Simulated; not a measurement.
# Ga4Sc2, PBE: a self-consistent calculation at fixed positions

Program: an electronic-structure code (development build), plane waves with its own PAW datasets. The cell is strained, with displaced atoms. It was generated, and needn't be a real material.

## Input

Lengths are in Å, energies in eV and positions fractional. Keys for the starting density, mixing and convergence are left out.

```yaml
crystal:
  lattice:
    - [-0.019518, 4.114375, -0.049039]
    - [6.572155, -2.088885, 0.142406]
    - [-0.075143, 0.050763, -4.261191]
  atoms:
    - { symbol: Ga, position: [0.209195, 0.402673, 0.503172] }
    - { symbol: Ga, position: [0.818132, 0.595833, 0.525297] }
    - { symbol: Sc, position: [0.32623, 0.733464, 0.994821] }
    - { symbol: Sc, position: [0.669198, 0.305256, 0.003193] }
    - { symbol: Ga, position: [0.530105, 0.98564, 0.489762] }
    - { symbol: Ga, position: [0.987739, 0.002565, 0.011408] }
kpoints:
  mp_grid: { grid: [5, 3, 4], shift: [0.0, 0.5, 0.5] }
magnetization:
  spin_polarized: false
scf:
  occupations: { method: fermi_dirac }
  lower_state_search: "off"
hamiltonian:
  pseudopotentials: { kind: paw }
  xc: pbe
basis:
  ecutwfc: 420
```

## Result

- Free energy: -19406.1009 eV per cell, -3234.3502 eV per atom (its zero depends on the PAW datasets)
- Energy extrapolated to zero smearing: -19406.0460 eV per cell
- Valence electrons: 74
- k-points at the start of the run: 30
- Spin: not polarised

Electrons near each atom are the smooth valence density's integral over a sphere (radii in Å: Ga 1.40, Sc 1.40). The spheres may overlap, only waves up to 11 Å⁻¹ are summed, and the values aren't ionic charges.

| Atom | Electrons |
|---|---|
| Ga 1 | 12.17 |
| Ga 2 | 12.22 |
| Sc 3 | 9.64 |
| Sc 4 | 9.51 |
| Ga 5 | 11.99 |
| Ga 6 | 12.05 |

Long-wave Fourier components of the smooth valence density, as its integral over the cell times exp(-iG·r), in electrons:

| h k l | d, Å | Re | Im |
|---|---|---|---|
| 0 1 0 | 6.559 | -0.07 | 1.32 |
| 0 0 1 | 4.258 | -5.00 | 0.56 |
| 1 -1 0 | 3.935 | -5.79 | 1.72 |
| 1 0 0 | 3.915 | -0.20 | 2.00 |
| 0 1 -1 | 3.631 | 14.3 | 2.31 |
| 0 1 1 | 3.515 | 11.9 | -3.25 |
| 0 2 0 | 3.280 | 13.7 | 4.45 |
| 1 -2 0 | 3.010 | -3.52 | 8.24 |
| 1 1 0 | 2.983 | -2.69 | 1.30 |
| 1 -1 1 | 2.939 | 4.86 | -2.46 |
| 1 0 1 | 2.899 | 5.22 | 0.08 |
| 1 0 -1 | 2.865 | 6.52 | -0.99 |
| 1 -1 -1 | 2.843 | 2.42 | -2.65 |
| 0 2 -1 | 2.644 | -16.8 | 1.18 |

This state isn't known to be the ground state.
